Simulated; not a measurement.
# B3NaBa4N6, a composed functional: a self-consistent calculation at fixed positions

Program: an electronic-structure code (development build), plane waves with its own PAW datasets. The cell is strained, with displaced atoms. It was generated, and needn't be a real material.

## Input

Lengths are in Å, energies in eV and positions fractional. Keys for the starting density, mixing and convergence are left out.

```yaml
crystal:
  lattice:
    - [-4.101585, 3.943021, 4.015006]
    - [4.039411, -3.840867, 3.850678]
    - [4.10221, 3.841493, -3.912852]
  atoms:
    - { symbol: B, position: [0.001277, 0.513559, 0.50721] }
    - { symbol: B, position: [0.524449, 0.015279, 0.49983] }
    - { symbol: B, position: [0.499061, 0.505763, 0.006684] }
    - { symbol: Na, position: [0.989311, 0.978103, 0.996624] }
    - { symbol: Ba, position: [0.506399, 0.508452, 0.50907] }
    - { symbol: Ba, position: [0.51794, 0.998634, 0.005364] }
    - { symbol: Ba, position: [0.99914, 0.021452, 0.529237] }
    - { symbol: Ba, position: [0.000883, 0.497747, 0.007015] }
    - { symbol: "N", position: [0.001886, 0.33552, 0.334957] }
    - { symbol: "N", position: [0.331756, 0.012777, 0.327264] }
    - { symbol: "N", position: [0.007703, 0.672856, 0.692342] }
    - { symbol: "N", position: [0.656793, 0.991848, 0.646132] }
    - { symbol: "N", position: [0.308119, 0.316875, 0.987927] }
    - { symbol: "N", position: [0.673767, 0.673667, 0.012071] }
kpoints:
  mp_grid: { grid: [3, 3, 3], shift: [0.5, 0.5, 0.5] }
magnetization:
  spin_polarized: false
scf:
  occupations: { method: fermi_dirac, width: 0.0735 }
  lower_state_search: "off"
hamiltonian:
  pseudopotentials: { kind: paw }
  xc: { exchange: { rpw86: 0.41, b88: 0.59 }, correlation: pbe }
basis:
  ecutwfc: 420
```

## Result

- Free energy: -28240.6152 eV per cell, -2017.1868 eV per atom (its zero depends on the PAW datasets)
- Energy extrapolated to zero smearing: -28240.6152 eV per cell
- Valence electrons: 88
- k-points at the start of the run: 14
- Spin: not polarised

Electrons near each atom are the smooth valence density's integral over a sphere (radii in Å: B 1.15, Na 1.40, Ba 1.40, N 1.02). The spheres may overlap, only waves up to 11 Å⁻¹ are summed, and the values aren't ionic charges.

| Atom | Electrons |
|---|---|
| B 1 | 3.97 |
| B 2 | 4.83 |
| B 3 | 4.19 |
| Na 4 | 8.35 |
| Ba 5 | 7.39 |
| Ba 6 | 7.39 |
| Ba 7 | 7.41 |
| Ba 8 | 7.41 |
| N 9 | 4.97 |
| N 10 | 4.95 |
| N 11 | 5.01 |
| N 12 | 5.30 |
| N 13 | 4.97 |
| N 14 | 5.08 |

Long-wave Fourier components of the smooth valence density, as the integral over the cell of the density times exp(-iG·r), in electrons:

| h k l | d, Å | Re | Im |
|---|---|---|---|
| 1 0 -1 | 5.700 | 6.60 | -1.54 |
| 0 0 1 | 5.627 | 6.12 | 1.18 |
| 1 -1 0 | 5.624 | 6.00 | 1.55 |
| 0 1 0 | 5.612 | 6.38 | 0.38 |
| 1 0 0 | 5.605 | 6.46 | 1.17 |
| 0 1 -1 | 5.460 | 5.81 | 1.52 |
| 1 -1 -1 | 4.070 | 4.24 | -2.61 |
| 1 1 -1 | 3.932 | 3.90 | 0.11 |
| 1 -1 1 | 3.891 | 4.82 | 0.06 |
| 2 -1 -1 | 3.311 | -5.61 | -2.41 |
| 1 0 -2 | 3.281 | -7.90 | 1.71 |
| 0 1 1 | 3.277 | -6.27 | 2.12 |
| 2 0 -1 | 3.268 | -6.63 | -0.62 |
| 1 -2 0 | 3.246 | -5.30 | -0.45 |

This state isn't known to be the ground state.
